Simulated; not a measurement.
# Ca2As2Br2, HSE06: a self-consistent calculation at fixed positions

Program: an electronic-structure code (development build), plane waves with its own PAW datasets. The cell is a known structure type with other elements put in, at an estimated volume. It was generated, and needn't be a real material.

## Input

Lengths are in Å, energies in eV and positions fractional. Keys for the starting density, mixing and convergence are left out.

```yaml
crystal:
  lattice:
    - [4.109258, 0.0, 0.0]
    - [0.0, 4.109258, 0.0]
    - [0.0, 0.0, 8.426216]
  atoms:
    - { symbol: Ca, position: [0.0, 0.5, 0.14] }
    - { symbol: Ca, position: [0.5, 0.0, 0.86] }
    - { symbol: As, position: [0.0, 0.0, 0.0] }
    - { symbol: As, position: [0.5, 0.5, 0.0] }
    - { symbol: Br, position: [0.0, 0.5, 0.67] }
    - { symbol: Br, position: [0.5, 0.0, 0.33] }
kpoints:
  mp_grid: { grid: [3, 3, 1], shift: [0, 0, 0] }
magnetization:
  spin_polarized: false
scf:
  occupations: { method: fermi_dirac }
hamiltonian:
  pseudopotentials: { kind: paw }
  xc: hse06
total_charge: 1
basis:
  ecutwfc: 420
```

## Result

The hybrid ran on the mesh above. Its free energy and density were then corrected to a 5×5×2 mesh, by adding the change that a PBE run showed between the two meshes.

- Free energy: -18923.8034 eV per cell, -3153.9672 eV per atom (its zero depends on the PAW datasets)
- Valence electrons: 63
- k-points at the start of the run: 3
- Spin: not polarised

Electrons near each atom are the smooth valence density's integral over a sphere (radii in Å: Ca 1.40, As 1.40, Br 1.40). The spheres may overlap, only waves up to 11 Å⁻¹ are summed, and the values aren't ionic charges.

| Atom | Electrons |
|---|---|
| Ca 1 | 9.11 |
| Ca 2 | 9.11 |
| As 3 | 14.37 |
| As 4 | 14.37 |
| Br 5 | 5.88 |
| Br 6 | 5.88 |

Long-wave Fourier components of the smooth valence density, as its integral over the cell times exp(-iG·r), in electrons:

| h k l | d, Å | Re | Im |
|---|---|---|---|
| 0 0 1 | 8.426 | 33.6 | 0.00 |
| 0 0 2 | 4.213 | 16.7 | 0.00 |
| 0 1 1 | 3.693 | 0.00 | 3.20 |
| 0 1 -1 | 3.693 | 0.00 | -3.20 |
| 1 0 1 | 3.693 | 0.00 | -3.20 |
| 1 0 -1 | 3.693 | 0.00 | 3.20 |
| 0 1 2 | 2.942 | 0.00 | 15.5 |
| 0 1 -2 | 2.942 | 0.00 | -15.5 |
| 1 0 2 | 2.942 | 0.00 | -15.5 |
| 1 0 -2 | 2.942 | 0.00 | 15.5 |
| 1 1 0 | 2.906 | 3.51 | 0.00 |
| 1 -1 0 | 2.906 | 3.51 | 0.00 |
| 0 0 3 | 2.809 | 14.8 | 0.00 |
| 1 1 1 | 2.747 | 14.3 | 0.00 |

This state isn't known to be the ground state.
